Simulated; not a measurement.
# NaFeZr2Cl11, a composed functional: a self-consistent calculation at fixed positions

Program: an electronic-structure code (development build), plane waves with its own PAW datasets. The cell is a known structure type with other elements put in, at an estimated volume. It was generated, and needn't be a real material.

## Input

Lengths are in Å, energies in eV and positions fractional. Keys for the starting density, mixing and convergence are left out.

```yaml
crystal:
  lattice:
    - [5.66929599, 4.21086943, 0.0]
    - [5.66929599, -4.21086943, 0.0]
    - [4.28487232, 0.0, -8.70034629]
  atoms:
    - { symbol: Na, position: [0.0, 0.0, 0.0] }
    - { symbol: Fe, position: [0.0, 0.0, 0.5] }
    - { symbol: Zr, position: [0.50364, 0.50364, 0.76538] }
    - { symbol: Zr, position: [0.49636, 0.49636, 0.23462] }
    - { symbol: Cl, position: [0.5, 0.5, 0.5] }
    - { symbol: Cl, position: [0.3301, 0.6699, 0.0] }
    - { symbol: Cl, position: [0.6699, 0.3301, 0.0] }
    - { symbol: Cl, position: [0.2504, 0.2504, 0.3503] }
    - { symbol: Cl, position: [0.7496, 0.7496, 0.6497] }
    - { symbol: Cl, position: [0.2665, 0.2665, 0.8906] }
    - { symbol: Cl, position: [0.7335, 0.7335, 0.1094] }
    - { symbol: Cl, position: [0.2219, 0.8067, 0.6905] }
    - { symbol: Cl, position: [0.1933, 0.7781, 0.3095] }
    - { symbol: Cl, position: [0.7781, 0.1933, 0.3095] }
    - { symbol: Cl, position: [0.8067, 0.2219, 0.6905] }
kpoints:
  mp_grid: { grid: [3, 3, 2], shift: [0.5, 0.5, 0.0] }
magnetization:
  spin_polarized: false
scf:
  occupations: { method: gaussian, width: 0.0531 }
  lower_state_search: "off"
hamiltonian:
  pseudopotentials: { kind: paw }
  xc: { exchange: pbe, correlation: pbe }
basis:
  ecutwfc: 420
```

## Result

- Free energy: -26229.2453 eV per cell, -1748.6164 eV per atom (its zero depends on the PAW datasets)
- Energy extrapolated to zero smearing: -26229.2453 eV per cell
- Valence electrons: 126
- k-points at the start of the run: 8
- Spin: not polarised

Electrons near each atom are the smooth valence density's integral over a sphere (radii in Å: Na 1.40, Fe 1.40, Zr 1.40, Cl 1.28). The spheres may overlap, only waves up to 11 Å⁻¹ are summed, and the values aren't ionic charges.

| Atom | Electrons |
|---|---|
| Na 1 | 8.19 |
| Fe 2 | 14.94 |
| Zr 3 | 9.84 |
| Zr 4 | 9.84 |
| Cl 5 | 6.27 |
| Cl 6 | 6.25 |
| Cl 7 | 6.25 |
| Cl 8 | 6.21 |
| Cl 9 | 6.21 |
| Cl 10 | 6.24 |
| Cl 11 | 6.24 |
| Cl 12 | 6.20 |
| Cl 13 | 6.20 |
| Cl 14 | 6.20 |
| Cl 15 | 6.20 |

Long-wave Fourier components of the smooth valence density, as its integral over the cell times exp(-iG·r), in electrons:

| h k l | d, Å | Re | Im |
|---|---|---|---|
| 0 0 1 | 8.700 | -5.28 | 0.00 |
| 0 1 0 | 6.487 | -3.74 | 0.00 |
| 1 0 0 | 6.487 | -3.74 | 0.00 |
| 0 1 1 | 6.087 | -13.1 | 0.00 |
| 1 0 1 | 6.087 | -13.1 | 0.00 |
| 1 1 1 | 5.599 | -5.82 | 0.00 |
| 1 1 0 | 5.086 | 55.1 | 0.00 |
| 0 1 -1 | 4.615 | -8.37 | 0.00 |
| 1 0 -1 | 4.615 | -8.37 | 0.00 |
| 1 1 2 | 4.404 | 2.25 | 0.00 |
| 0 0 2 | 4.350 | 4.24 | 0.00 |
| 1 -1 0 | 4.211 | 38.2 | 0.00 |
| 0 1 2 | 4.202 | 40.5 | 0.00 |
| 1 0 2 | 4.202 | 40.5 | 0.00 |

This state isn't known to be the ground state.
